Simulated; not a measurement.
# NiSi17C18, PBE +U: a self-consistent calculation at fixed positions

Program: an electronic-structure code (development build), plane waves with its own PAW datasets. The cell is a crystal's, with a point defect. It was generated, and needn't be a real material.

## Input

Lengths are in Å, energies in eV and positions fractional. Keys for the starting density, mixing and convergence are left out.

```yaml
crystal:
  lattice:
    - [9.24046201, 0.0, 0.0]
    - [-4.62023101, 8.00247485, 0.0]
    - [0.0, 0.0, 4.97444872]
  atoms:
    - { symbol: Ni, position: [0.111111111, 0.888888889, 0.0], spin: 3.0 }
    - { symbol: Si, position: [0.111111111, 0.222222222, 0.0] }
    - { symbol: Si, position: [0.111111111, 0.555555556, 0.0] }
    - { symbol: Si, position: [0.444444444, 0.888888889, 0.0] }
    - { symbol: Si, position: [0.444444444, 0.222222222, 0.0] }
    - { symbol: Si, position: [0.444444444, 0.555555556, 0.0] }
    - { symbol: Si, position: [0.777777778, 0.888888889, 0.0] }
    - { symbol: Si, position: [0.777777778, 0.222222222, 0.0] }
    - { symbol: Si, position: [0.777777778, 0.555555556, 0.0] }
    - { symbol: Si, position: [0.222222222, 0.777777778, 0.5] }
    - { symbol: Si, position: [0.222222222, 0.111111111, 0.5] }
    - { symbol: Si, position: [0.222222222, 0.444444444, 0.5] }
    - { symbol: Si, position: [0.555555556, 0.777777778, 0.5] }
    - { symbol: Si, position: [0.555555556, 0.111111111, 0.5] }
    - { symbol: Si, position: [0.555555556, 0.444444444, 0.5] }
    - { symbol: Si, position: [0.888888889, 0.777777778, 0.5] }
    - { symbol: Si, position: [0.888888889, 0.111111111, 0.5] }
    - { symbol: Si, position: [0.888888889, 0.444444444, 0.5] }
    - { symbol: C, position: [0.111111111, 0.888888889, 0.375644435] }
    - { symbol: C, position: [0.111111111, 0.222222222, 0.379] }
    - { symbol: C, position: [0.111111111, 0.555555556, 0.379] }
    - { symbol: C, position: [0.444444444, 0.888888889, 0.379] }
    - { symbol: C, position: [0.444444444, 0.222222222, 0.379] }
    - { symbol: C, position: [0.444444444, 0.555555556, 0.379] }
    - { symbol: C, position: [0.777777778, 0.888888889, 0.379] }
    - { symbol: C, position: [0.777777778, 0.222222222, 0.379] }
    - { symbol: C, position: [0.777777778, 0.555555556, 0.379] }
    - { symbol: C, position: [0.221234342, 0.778765658, 0.880075802] }
    - { symbol: C, position: [0.221234342, 0.10913535, 0.880075802] }
    - { symbol: C, position: [0.222222222, 0.444444444, 0.879] }
    - { symbol: C, position: [0.555555556, 0.777777778, 0.879] }
    - { symbol: C, position: [0.555555556, 0.111111111, 0.879] }
    - { symbol: C, position: [0.555555556, 0.444444444, 0.879] }
    - { symbol: C, position: [0.89086465, 0.778765658, 0.880075802] }
    - { symbol: C, position: [0.888888889, 0.111111111, 0.879] }
    - { symbol: C, position: [0.888888889, 0.444444444, 0.879] }
kpoints:
  mp_grid: { grid: [3, 3, 4], shift: [0.0, 0.0, 0.0] }
magnetization:
  spin_polarized: true
scf:
  occupations: { method: fermi_dirac, width: 0.0615 }
hamiltonian:
  pseudopotentials: { kind: paw }
  xc: pbe
  hubbard:
    projectors: all-electron-ortho-atomic
    sites: [{ species: Ni, l: d, u_eff: 2.04 }]
basis:
  ecutwfc: 420
total_charge: -1
```

## Result

- Free energy: -21155.9187 eV per cell, -587.6644 eV per atom (its zero depends on the PAW datasets)
- Energy extrapolated to zero smearing: -21155.9053 eV per cell
- Valence electrons: 159
- k-points at the start of the run: 10
- Spin: collinear
- Total spin moment of the cell: about 2.8 μB

Electrons near each atom are the smooth valence density's integral over a sphere (radii in Å: Ni 1.38, Si 1.40, C 1.06). The spheres may overlap, only waves up to 11 Å⁻¹ are summed, and the values aren't ionic charges. The spin moments are the program's own, from other spheres that don't overlap.

| Atom | Electrons | Spin moment, μB |
|---|---|---|
| Ni 1 | 18.77 | 1.18 |
| Si 2 | 4.60 | 0.01 |
| Si 3 | 4.60 | 0.01 |
| Si 4 | 4.60 | 0.01 |
| Si 5 | 4.60 | 0.01 |
| Si 6 | 4.60 | 0.00 |
| Si 7 | 4.60 | 0.01 |
| Si 8 | 4.61 | 0.00 |
| Si 9 | 4.60 | 0.01 |
| Si 10 | 4.58 | 0.01 |
| Si 11 | 4.58 | 0.01 |
| Si 12 | 4.60 | 0.00 |
| Si 13 | 4.60 | 0.00 |
| Si 14 | 4.60 | 0.00 |
| Si 15 | 4.60 | 0.00 |
| Si 16 | 4.58 | 0.01 |
| Si 17 | 4.60 | 0.00 |
| Si 18 | 4.60 | 0.00 |
| C 19 | 4.22 | 0.14 |
| C 20 | 4.30 | 0.01 |
| C 21 | 4.30 | 0.01 |
| C 22 | 4.30 | 0.01 |
| C 23 | 4.30 | 0.01 |
| C 24 | 4.30 | 0.00 |
| C 25 | 4.30 | 0.01 |
| C 26 | 4.30 | 0.00 |
| C 27 | 4.30 | 0.01 |
| C 28 | 4.23 | 0.12 |
| C 29 | 4.23 | 0.12 |
| C 30 | 4.29 | 0.02 |
| C 31 | 4.29 | 0.02 |
| C 32 | 4.30 | 0.00 |
| C 33 | 4.29 | 0.02 |
| C 34 | 4.23 | 0.12 |
| C 35 | 4.30 | 0.00 |
| C 36 | 4.30 | 0.00 |

Eigenvalues of the Hubbard occupation matrices (spin up; spin down):

- Ni 1 3d: 0.95 0.95 0.96 0.98 0.98; 0.55 0.56 0.56 0.97 0.97

Long-wave Fourier components of the smooth valence density, as its integral over the cell times exp(-iG·r), in electrons:

| h k l | d, Å | Re | Im |
|---|---|---|---|
| 1 0 0 | 8.002 | 10.8 | -9.00 |
| 1 -1 0 | 8.002 | 2.42 | -13.8 |
| 0 1 0 | 8.002 | 10.8 | 9.00 |
| 0 0 1 | 4.974 | 13.7 | -0.05 |
| 2 -1 0 | 4.620 | -6.79 | -11.8 |
| 1 1 0 | 4.620 | 13.6 | 0.00 |
| 1 -2 0 | 4.620 | -6.79 | -11.8 |
| 1 0 1 | 4.225 | 10.3 | -8.67 |
| 1 0 -1 | 4.225 | 10.3 | -8.64 |
| 1 -1 1 | 4.225 | 2.31 | -13.3 |
| 1 -1 -1 | 4.225 | 2.36 | -13.3 |
| 0 1 1 | 4.225 | 10.3 | 8.64 |
| 0 1 -1 | 4.225 | 10.3 | 8.67 |
| 2 0 0 | 4.001 | 2.34 | -13.2 |

This state isn't known to be the ground state.
